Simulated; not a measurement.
# Au8Lu, PBE: a self-consistent calculation at fixed positions

Program: an electronic-structure code (development build), plane waves with its own PAW datasets. The system is an isolated atom, molecule or cluster in a periodic box.

## Input

Lengths are in Å, energies in eV and positions fractional. Keys for the starting density, mixing and convergence are left out.

```yaml
crystal:
  lattice:
    - [13.856779, 0.0, 0.0]
    - [0.0, 13.856779, 0.0]
    - [0.0, 0.0, 13.856779]
  atoms:
    - { symbol: Au, position: [0.622319982, 0.377680018, 0.377680018] }
    - { symbol: Au, position: [0.377680018, 0.622319982, 0.377680018] }
    - { symbol: Au, position: [0.377680018, 0.377680018, 0.622319982] }
    - { symbol: Au, position: [0.377680018, 0.377680018, 0.377680018] }
    - { symbol: Au, position: [0.622319982, 0.622319982, 0.622319982] }
    - { symbol: Lu, position: [0.5, 0.5, 0.5] }
    - { symbol: Au, position: [0.622319982, 0.622319982, 0.377680018] }
    - { symbol: Au, position: [0.622319982, 0.377680018, 0.622319982] }
    - { symbol: Au, position: [0.377680018, 0.622319982, 0.622319982] }
kpoints:
  mp_grid: { grid: [1, 1, 1], shift: [0.0, 0.0, 0.0] }
magnetization:
  spin_polarized: true
scf:
  occupations: { method: fermi_dirac }
hamiltonian:
  pseudopotentials: { kind: paw }
  xc: pbe
basis:
  ecutwfc: 420
```

## Result

- Free energy: -119916.8505 eV per cell, -13324.0945 eV per atom (its zero depends on the PAW datasets)
- Energy extrapolated to zero smearing: -119916.6420 eV per cell
- Valence electrons: 177
- k-points at the start of the run: 1
- Spin: collinear, with every site's spin moment under 0.01 μB

Electrons near each atom are the smooth valence density's integral over a sphere (radii in Å: Au 1.40, Lu 1.40). The spheres may overlap, only waves up to 11 Å⁻¹ are summed, and the values aren't ionic charges.

| Atom | Electrons |
|---|---|
| Au 1 | 17.60 |
| Au 2 | 17.60 |
| Au 3 | 17.60 |
| Au 4 | 17.60 |
| Au 5 | 17.60 |
| Lu 6 | 22.75 |
| Au 7 | 17.60 |
| Au 8 | 17.60 |
| Au 9 | 17.60 |

Long-wave Fourier components of the smooth valence density, as its integral over the cell times exp(-iG·r), in electrons:

| h k l | d, Å | Re | Im |
|---|---|---|---|
| 0 0 1 | 13.857 | -131 | 0.00 |
| 0 1 0 | 13.857 | -131 | 0.00 |
| 1 0 0 | 13.857 | -131 | 0.00 |
| 0 1 1 | 9.798 | 98.6 | 0.00 |
| 0 1 -1 | 9.798 | 98.6 | 0.00 |
| 1 0 1 | 9.798 | 98.6 | 0.00 |
| 1 0 -1 | 9.798 | 98.6 | 0.00 |
| 1 1 0 | 9.798 | 98.6 | 0.00 |
| 1 -1 0 | 9.798 | 98.6 | 0.00 |
| 1 1 1 | 8.000 | -75.8 | 0.00 |
| 1 1 -1 | 8.000 | -75.8 | 0.00 |
| 1 -1 1 | 8.000 | -75.8 | 0.00 |
| 1 -1 -1 | 8.000 | -75.8 | 0.00 |
| 0 0 2 | 6.928 | 27.7 | 0.00 |

This state isn't known to be the ground state.
